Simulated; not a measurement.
# ScRu, r2SCAN: a self-consistent calculation at fixed positions

Program: an electronic-structure code (development build), plane waves with its own PAW datasets. The cell is a slab in vacuum. It was generated, and needn't be a real material.

## Input

Lengths are in Å, energies in eV and positions fractional. Keys for the starting density, mixing and convergence are left out.

```yaml
crystal:
  lattice:
    - [3.221018, 0.0, 0.0]
    - [0.011758, -4.493834, 0.0]
    - [0.0, 0.0, 17.03058204]
  atoms:
    - { symbol: Sc, position: [0.505059, 0.226138, 0.49910214] }
    - { symbol: Ru, position: [0.946746, 0.763093, 0.50089786] }
kpoints:
  mp_grid: { grid: [6, 4, 1], shift: [0.0, 0.5, 0.0] }
magnetization:
  spin_polarized: true
scf:
  occupations: { method: fermi_dirac }
hamiltonian:
  pseudopotentials: { kind: paw }
  xc: r2scan
efield:
  axis: 3
  dipole_correction: true
basis:
  ecutwfc: 500
```

## Result

- Free energy: -8028.4890 eV per cell, -4014.2445 eV per atom (its zero depends on the PAW datasets)
- Energy extrapolated to zero smearing: -8028.4548 eV per cell
- Valence electrons: 27
- k-points at the start of the run: 12
- Spin: collinear
- Total spin moment of the cell: about 0.9 μB

Electrons near each atom are the smooth valence density's integral over a sphere (radii in Å: Sc 1.40, Ru 1.40). The spheres may overlap, only waves up to 11 Å⁻¹ are summed, and the values aren't ionic charges. The spin moments are the program's own, from other spheres that don't overlap.

| Atom | Electrons | Spin moment, μB |
|---|---|---|
| Sc 1 | 9.52 | -0.18 |
| Ru 2 | 14.94 | 1.07 |

Long-wave Fourier components of the smooth valence density, as its integral over the cell times exp(-iG·r), in electrons:

| h k l | d, Å | Re | Im |
|---|---|---|---|
| 0 0 1 | 17.031 | -26.5 | 0.03 |
| 0 0 2 | 8.515 | 25.0 | -0.06 |
| 0 0 3 | 5.677 | -22.9 | 0.08 |
| 0 1 0 | 4.494 | 2.33 | 4.71 |
| 0 1 1 | 4.345 | -2.40 | -4.61 |
| 0 1 -1 | 4.345 | -2.18 | -4.61 |
| 0 0 4 | 4.258 | 20.5 | -0.09 |
| 0 1 2 | 3.974 | 2.39 | 4.34 |
| 0 1 -2 | 3.974 | 1.97 | 4.34 |
| 0 1 3 | 3.523 | -2.32 | -3.94 |
| 0 1 -3 | 3.523 | -1.72 | -3.93 |
| 0 0 5 | 3.406 | -18.0 | 0.10 |
| 1 0 0 | 3.221 | 3.11 | 3.58 |
| 1 0 1 | 3.165 | -3.06 | -3.45 |

This state isn't known to be the ground state.
